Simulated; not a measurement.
# Co2VGa, a composed functional: a self-consistent calculation at fixed positions

Program: an electronic-structure code (development build), plane waves with its own PAW datasets. The cell matches entry 1524871 of the Crystallography Open Database, at 1.011 times its volume per atom.

## Input

Lengths are in Å, energies in eV and positions fractional. Keys for the starting density, mixing and convergence are left out.

```yaml
crystal:
  lattice:
    - [0.0, 2.901354, 2.901354]
    - [2.901354, 0.0, 2.901354]
    - [2.901354, 2.901354, 0.0]
  atoms:
    - { symbol: Co, position: [0.25, 0.25, 0.25] }
    - { symbol: Co, position: [0.75, 0.75, 0.75] }
    - { symbol: V, position: [0.5, 0.5, 0.5] }
    - { symbol: Ga, position: [0.0, 0.0, 0.0] }
kpoints:
  mp_grid: { grid: [3, 3, 3], shift: [0, 0, 0] }
magnetization:
  spin_polarized: false
scf:
  occupations: { method: fermi_dirac, width: 0.0532 }
hamiltonian:
  pseudopotentials: { kind: paw }
  xc:
    exchange: pbe
    correlation: pbe
    exx: { coeff: 0.433, omega: 0.313 }
basis:
  ecutwfc: 420
```

## Result

The hybrid ran on the mesh above. Its free energy and density were then corrected to a 5×5×5 mesh, by adding the change that a PBE run showed between the two meshes.

- Free energy: -16937.8742 eV per cell, -4234.4686 eV per atom (its zero depends on the PAW datasets)
- Valence electrons: 60
- k-points at the start of the run: 4
- Spin: not polarised

Electrons near each atom are the smooth valence density's integral over a sphere (radii in Å: Co 1.39, V 1.40, Ga 1.40). The spheres may overlap, only waves up to 11 Å⁻¹ are summed, and the values aren't ionic charges.

| Atom | Electrons |
|---|---|
| Co 1 | 16.96 |
| Co 2 | 16.96 |
| V 3 | 12.15 |
| Ga 4 | 12.33 |

Long-wave Fourier components of the smooth valence density, as its integral over the cell times exp(-iG·r), in electrons:

| h k l | d, Å | Re | Im |
|---|---|---|---|
| 1 1 1 | 3.350 | 0.74 | 0.00 |
| 0 0 1 | 3.350 | 0.74 | 0.00 |
| 0 1 0 | 3.350 | 0.74 | 0.00 |
| 1 0 0 | 3.350 | 0.74 | 0.00 |
| 0 1 1 | 2.901 | -8.04 | 0.00 |
| 1 0 1 | 2.901 | -8.04 | 0.00 |
| 1 1 0 | 2.901 | -8.04 | 0.00 |
| 0 1 -1 | 2.052 | 32.5 | 0.00 |
| 1 0 -1 | 2.052 | 32.5 | 0.00 |
| 1 1 2 | 2.052 | 32.5 | 0.00 |
| 1 2 1 | 2.052 | 32.5 | 0.00 |
| 1 -1 0 | 2.052 | 32.5 | 0.00 |
| 2 1 1 | 2.052 | 32.5 | 0.00 |
| 0 1 2 | 1.750 | 1.55 | 0.00 |

This state isn't known to be the ground state.
